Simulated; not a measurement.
# Ti2Mn4O8, BLYP: a self-consistent calculation at fixed positions

Program: an electronic-structure code (development build), plane waves with its own PAW datasets. The cell is a known structure type with other elements put in, at an estimated volume. It was generated, and needn't be a real material.

## Input

Lengths are in Å, energies in eV and positions fractional. Keys for the starting density, mixing and convergence are left out.

```yaml
crystal:
  lattice:
    - [2.8337893, 0.0, 0.0]
    - [1.41689515, -4.71587598, 0.0]
    - [0.0, 0.0, -9.61983394]
  atoms:
    - { symbol: Ti, position: [0.109, 0.782, 0.75] }
    - { symbol: Ti, position: [0.891, 0.218, 0.25] }
    - { symbol: Mn, position: [0.367, 0.266, 0.9293] }
    - { symbol: Mn, position: [0.633, 0.734, 0.4293] }
    - { symbol: Mn, position: [0.633, 0.734, 0.0707] }
    - { symbol: Mn, position: [0.367, 0.266, 0.5707] }
    - { symbol: O, position: [0.0, 0.0, 0.0] }
    - { symbol: O, position: [0.0, 0.0, 0.5] }
    - { symbol: O, position: [0.4629, 0.0742, 0.75] }
    - { symbol: O, position: [0.5371, 0.9258, 0.25] }
    - { symbol: O, position: [0.2676, 0.4648, 0.3866] }
    - { symbol: O, position: [0.7324, 0.5352, 0.8866] }
    - { symbol: O, position: [0.7324, 0.5352, 0.6134] }
    - { symbol: O, position: [0.2676, 0.4648, 0.1134] }
kpoints:
  mp_grid: { grid: [7, 4, 2], shift: [0.5, 0.5, 0.0] }
magnetization:
  spin_polarized: false
scf:
  occupations: { method: fermi_dirac, width: 0.0433 }
  lower_state_search: "off"
hamiltonian:
  pseudopotentials: { kind: paw }
  xc: blyp
basis:
  ecutwfc: 420
```

## Result

- Free energy: -25195.1261 eV per cell, -1799.6519 eV per atom (its zero depends on the PAW datasets)
- Energy extrapolated to zero smearing: -25195.0582 eV per cell
- Valence electrons: 132
- k-points at the start of the run: 28
- Spin: not polarised

Electrons near each atom are the smooth valence density's integral over a sphere (radii in Å: Ti 1.40, Mn 1.40, O 0.95). The spheres may overlap, only waves up to 11 Å⁻¹ are summed, and the values aren't ionic charges.

| Atom | Electrons |
|---|---|
| Ti 1 | 11.19 |
| Ti 2 | 11.19 |
| Mn 3 | 15.48 |
| Mn 4 | 15.48 |
| Mn 5 | 15.48 |
| Mn 6 | 15.48 |
| O 7 | 5.76 |
| O 8 | 5.76 |
| O 9 | 5.82 |
| O 10 | 5.82 |
| O 11 | 5.77 |
| O 12 | 5.77 |
| O 13 | 5.77 |
| O 14 | 5.77 |

Long-wave Fourier components of the smooth valence density, as its integral over the cell times exp(-iG·r), in electrons:

| h k l | d, Å | Re | Im |
|---|---|---|---|
| 0 0 2 | 4.810 | 16.2 | 0.00 |
| 0 1 0 | 4.716 | -1.96 | 0.00 |
| 0 1 1 | 4.234 | 5.08 | 0.00 |
| 0 1 -1 | 4.234 | -5.08 | 0.00 |
| 0 1 2 | 3.367 | -7.63 | 0.00 |
| 0 1 -2 | 3.367 | -7.63 | 0.00 |
| 1 0 0 | 2.714 | -17.6 | 0.00 |
| 1 1 0 | 2.714 | -17.6 | 0.00 |
| 0 1 3 | 2.652 | 43.2 | 0.00 |
| 0 1 -3 | 2.652 | -43.2 | 0.00 |
| 1 0 1 | 2.612 | 11.6 | 0.00 |
| 1 0 -1 | 2.612 | -11.6 | 0.00 |
| 1 1 1 | 2.612 | -11.6 | 0.00 |
| 1 1 -1 | 2.612 | 11.6 | 0.00 |

This state isn't known to be the ground state.
